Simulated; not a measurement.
# P4CdIn2, a composed functional: a self-consistent calculation at fixed positions

Program: an electronic-structure code (development build), plane waves with its own PAW datasets. The cell is a known structure type with other elements put in, at an estimated volume. It was generated, and needn't be a real material.

## Input

Lengths are in Å, energies in eV and positions fractional. Keys for the starting density, mixing and convergence are left out.

```yaml
crystal:
  lattice:
    - [0.0, 5.350929, 0.0]
    - [5.350929, 0.0, 0.0]
    - [2.675464, 2.675464, -5.477182]
  atoms:
    - { symbol: P, position: [0.367, 0.407, 0.726] }
    - { symbol: P, position: [0.593, 0.093, 0.274] }
    - { symbol: P, position: [0.907, 0.867, 0.726] }
    - { symbol: P, position: [0.133, 0.633, 0.274] }
    - { symbol: Cd, position: [0.0, 0.0, 0.0] }
    - { symbol: In, position: [0.75, 0.25, 0.5] }
    - { symbol: In, position: [0.5, 0.5, 0.0] }
kpoints:
  mp_grid: { grid: [4, 4, 4], shift: [0.0, 0.0, 0.0] }
magnetization:
  spin_polarized: false
scf:
  occupations: { method: fermi_dirac }
  lower_state_search: "off"
hamiltonian:
  pseudopotentials: { kind: paw }
  xc: { exchange: r2scan, correlation: pbe }
basis:
  ecutwfc: 500
```

## Result

- Free energy: -22524.1908 eV per cell, -3217.7415 eV per atom (its zero depends on the PAW datasets)
- Energy extrapolated to zero smearing: -22524.1148 eV per cell
- Valence electrons: 66
- k-points at the start of the run: 14
- Spin: not polarised

Electrons near each atom are the smooth valence density's integral over a sphere (radii in Å: P 1.39, Cd 1.40, In 1.40). The spheres may overlap, only waves up to 11 Å⁻¹ are summed, and the values aren't ionic charges.

| Atom | Electrons |
|---|---|
| P 1 | 4.55 |
| P 2 | 4.55 |
| P 3 | 4.55 |
| P 4 | 4.55 |
| Cd 5 | 19.08 |
| In 6 | 11.86 |
| In 7 | 11.79 |

Long-wave Fourier components of the smooth valence density, as its integral over the cell times exp(-iG·r), in electrons:

| h k l | d, Å | Re | Im |
|---|---|---|---|
| 0 0 1 | 5.477 | 15.2 | 0.00 |
| 0 1 0 | 4.808 | 6.65 | -8.86 |
| 0 1 1 | 4.808 | 6.65 | 8.86 |
| 1 0 0 | 4.808 | 6.65 | 8.86 |
| 1 0 1 | 4.808 | 6.65 | -8.86 |
| 1 1 1 | 3.784 | 15.2 | 0.00 |
| 1 -1 0 | 3.784 | 15.2 | 0.00 |
| 1 1 0 | 3.113 | 29.3 | 7.49 |
| 1 1 2 | 3.113 | 29.3 | -7.49 |
| 1 -1 1 | 3.113 | 29.3 | 7.49 |
| 1 -1 -1 | 3.113 | 29.3 | -7.49 |
| 0 1 -1 | 3.016 | 5.90 | 8.08 |
| 1 0 -1 | 3.016 | 5.90 | -8.08 |
| 0 1 2 | 3.016 | 5.90 | -8.08 |

This state isn't known to be the ground state.
